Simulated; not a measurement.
# O8Ta2As2, PBE: a self-consistent calculation at fixed positions

Program: an electronic-structure code (development build), plane waves with its own PAW datasets. The cell is a known structure type with other elements put in, at an estimated volume. It was generated, and needn't be a real material.

## Input

Lengths are in Å, energies in eV and positions fractional. Keys for the starting density, mixing and convergence are left out.

```yaml
crystal:
  lattice:
    - [4.744755, 0.0, 0.0]
    - [0.0, 5.672911, 0.0]
    - [-0.12599, 0.0, 5.064297]
  atoms:
    - { symbol: O, position: [0.23977, 0.11908, 0.59863] }
    - { symbol: O, position: [0.76023, 0.11908, 0.90137] }
    - { symbol: O, position: [0.76023, 0.88092, 0.40137] }
    - { symbol: O, position: [0.23977, 0.88092, 0.09863] }
    - { symbol: O, position: [0.28482, 0.39701, 0.06319] }
    - { symbol: O, position: [0.71518, 0.39701, 0.43681] }
    - { symbol: O, position: [0.71518, 0.60299, 0.93681] }
    - { symbol: O, position: [0.28482, 0.60299, 0.56319] }
    - { symbol: Ta, position: [0.5, 0.67397, 0.25] }
    - { symbol: Ta, position: [0.5, 0.32603, 0.75] }
    - { symbol: As, position: [0.0, 0.17845, 0.25] }
    - { symbol: As, position: [0.0, 0.82155, 0.75] }
kpoints:
  mp_grid: { grid: [4, 3, 4], shift: [0.0, 0.5, 0.0] }
magnetization:
  spin_polarized: false
scf:
  occupations: { method: methfessel_paxton, width: 0.0195 }
  lower_state_search: "off"
hamiltonian:
  pseudopotentials: { kind: paw }
  xc: pbe
basis:
  ecutwfc: 420
```

## Result

- Free energy: -34119.6488 eV per cell, -2843.3041 eV per atom (its zero depends on the PAW datasets)
- Energy extrapolated to zero smearing: -34119.6488 eV per cell
- Valence electrons: 104
- k-points at the start of the run: 20
- Spin: not polarised

Electrons near each atom are the smooth valence density's integral over a sphere (radii in Å: O 0.95, Ta 1.40, As 1.40). The spheres may overlap, only waves up to 11 Å⁻¹ are summed, and the values aren't ionic charges.

| Atom | Electrons |
|---|---|
| O 1 | 5.78 |
| O 2 | 5.78 |
| O 3 | 5.78 |
| O 4 | 5.78 |
| O 5 | 5.81 |
| O 6 | 5.81 |
| O 7 | 5.81 |
| O 8 | 5.81 |
| Ta 9 | 12.28 |
| Ta 10 | 12.28 |
| As 11 | 13.97 |
| As 12 | 13.97 |

Long-wave Fourier components of the smooth valence density, as its integral over the cell times exp(-iG·r), in electrons:

| h k l | d, Å | Re | Im |
|---|---|---|---|
| 0 1 0 | 5.673 | 0.33 | 0.00 |
| 1 0 0 | 4.743 | 2.43 | 0.00 |
| 0 1 1 | 3.778 | -2.59 | 0.00 |
| 0 1 -1 | 3.778 | 2.59 | 0.00 |
| 1 1 0 | 3.639 | 21.0 | 0.00 |
| 1 -1 0 | 3.639 | 21.0 | 0.00 |
| 1 1 -1 | 2.982 | 27.8 | 0.00 |
| 1 -1 -1 | 2.982 | -27.8 | 0.00 |
| 1 1 1 | 2.929 | -27.0 | 0.00 |
| 1 -1 1 | 2.929 | 27.0 | 0.00 |
| 0 2 0 | 2.837 | -12.8 | 0.00 |
| 0 0 2 | 2.532 | -11.8 | 0.00 |
| 0 2 1 | 2.475 | -7.08 | 0.00 |
| 0 2 -1 | 2.475 | 7.08 | 0.00 |

This state isn't known to be the ground state.
